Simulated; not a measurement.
# AgCl2Sm, a composed functional: a self-consistent calculation at fixed positions

Program: an electronic-structure code (development build), plane waves with its own PAW datasets. The cell is a known structure type with other elements put in, then strained and with its atoms displaced. It was generated, and needn't be a real material.

## Input

Lengths are in Å, energies in eV and positions fractional. Keys for the starting density, mixing and convergence are left out.

```yaml
crystal:
  lattice:
    - [4.418258, 0.076078, 0.021801]
    - [0.076078, 4.38351, -0.018451]
    - [0.021328, -0.018051, 4.36233]
  atoms:
    - { symbol: Ag, position: [0.980093, 0.009512, 0.028463] }
    - { symbol: Cl, position: [0.98744, 0.489672, 0.493684] }
    - { symbol: Cl, position: [0.508022, 0.991089, 0.493973] }
    - { symbol: Sm, position: [0.502995, 0.47615, 0.974451] }
kpoints:
  mp_grid: { grid: [4, 4, 4], shift: [0.0, 0.5, 0.5] }
magnetization:
  spin_polarized: false
scf:
  occupations: { method: fermi_dirac, width: 0.013 }
  lower_state_search: standard
hamiltonian:
  pseudopotentials: { kind: paw }
  xc: { exchange: r2scan, correlation: pbesol }
basis:
  ecutwfc: 500
```

## Result

- Free energy: -18054.9087 eV per cell, -4513.7272 eV per atom (its zero depends on the PAW datasets)
- Energy extrapolated to zero smearing: -18054.9086 eV per cell
- Valence electrons: 49
- k-points at the start of the run: 32
- Spin: not polarised

Electrons near each atom are the smooth valence density's integral over a sphere (radii in Å: Ag 1.40, Cl 1.28, Sm 1.40). The spheres may overlap, only waves up to 11 Å⁻¹ are summed, and the values aren't ionic charges.

| Atom | Electrons |
|---|---|
| Ag 1 | 18.04 |
| Cl 2 | 6.29 |
| Cl 3 | 6.29 |
| Sm 4 | 13.69 |

Long-wave Fourier components of the smooth valence density, as its integral over the cell times exp(-iG·r), in electrons:

| h k l | d, Å | Re | Im |
|---|---|---|---|
| 1 0 0 | 4.416 | 3.95 | 2.83 |
| 0 1 0 | 4.381 | 4.18 | -2.71 |
| 0 0 1 | 4.362 | 16.3 | -1.26 |
| 1 1 0 | 3.166 | 14.7 | 1.48 |
| 1 0 1 | 3.119 | 4.05 | -2.42 |
| 0 1 -1 | 3.105 | 3.85 | 1.62 |
| 1 0 -1 | 3.088 | 3.49 | 5.01 |
| 0 1 1 | 3.078 | 4.00 | -5.75 |
| 1 -1 0 | 3.058 | 14.1 | 1.19 |
| 1 1 1 | 2.563 | 23.6 | 1.50 |
| 1 1 -1 | 2.561 | 23.7 | 2.66 |
| 1 -1 1 | 2.519 | 23.5 | 0.00 |
| 1 -1 -1 | 2.489 | 22.0 | 1.12 |
| 2 0 0 | 2.208 | 19.0 | 2.25 |

This state isn't known to be the ground state.
